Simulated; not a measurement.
# GaW3, PBE: a self-consistent calculation at fixed positions

Program: an electronic-structure code (development build), plane waves with its own PAW datasets. The cell is a known structure type with other elements put in, then strained and with its atoms displaced. It was generated, and needn't be a real material.

## Input

Lengths are in Å, energies in eV and positions fractional. Keys for the starting density, mixing and convergence are left out.

```yaml
crystal:
  lattice:
    - [2.838346, -0.01732, -0.100685]
    - [-0.030267, 4.916351, -0.086471]
    - [-0.162307, -0.079769, 4.471363]
  atoms:
    - { symbol: Ga, position: [0.016207, 0.01179, 0.010119] }
    - { symbol: W, position: [0.511507, 0.507679, 0.003369] }
    - { symbol: W, position: [0.004088, 0.653075, 0.510775] }
    - { symbol: W, position: [0.504711, 0.163629, 0.494623] }
kpoints:
  mp_grid: { grid: [6, 4, 4], shift: [0.5, 0.0, 0.5] }
magnetization:
  spin_polarized: false
scf:
  occupations: { method: fermi_dirac }
  lower_state_search: "off"
hamiltonian:
  pseudopotentials: { kind: paw }
  xc: pbe
basis:
  ecutwfc: 420
```

## Result

- Free energy: -34935.9530 eV per cell, -8733.9882 eV per atom (its zero depends on the PAW datasets)
- Energy extrapolated to zero smearing: -34935.8954 eV per cell
- Valence electrons: 55
- k-points at the start of the run: 48
- Spin: not polarised

Electrons near each atom are the smooth valence density's integral over a sphere (radii in Å: Ga 1.40, W 1.40). The spheres may overlap, only waves up to 11 Å⁻¹ are summed, and the values aren't ionic charges.

| Atom | Electrons |
|---|---|
| Ga 1 | 12.45 |
| W 2 | 12.66 |
| W 3 | 12.70 |
| W 4 | 12.62 |

Long-wave Fourier components of the smooth valence density, as its integral over the cell times exp(-iG·r), in electrons:

| h k l | d, Å | Re | Im |
|---|---|---|---|
| 0 1 0 | 4.914 | -0.37 | -0.70 |
| 0 0 1 | 4.461 | 0.47 | -0.55 |
| 0 1 -1 | 3.364 | 2.55 | 0.90 |
| 0 1 1 | 3.245 | 1.17 | -0.92 |
| 1 0 0 | 2.833 | 1.91 | -0.37 |
| 1 0 -1 | 2.473 | 2.46 | -0.62 |
| 1 -1 0 | 2.469 | 7.36 | -9.68 |
| 0 2 0 | 2.457 | 9.07 | -11.9 |
| 1 1 0 | 2.439 | 7.66 | 7.36 |
| 1 0 1 | 2.317 | 2.62 | -0.32 |
| 0 0 2 | 2.230 | 21.6 | -1.47 |
| 1 1 -1 | 2.216 | 17.2 | -9.18 |
| 1 -1 -1 | 2.202 | 17.3 | 7.97 |
| 0 2 -1 | 2.186 | 15.6 | 7.37 |

This state isn't known to be the ground state.
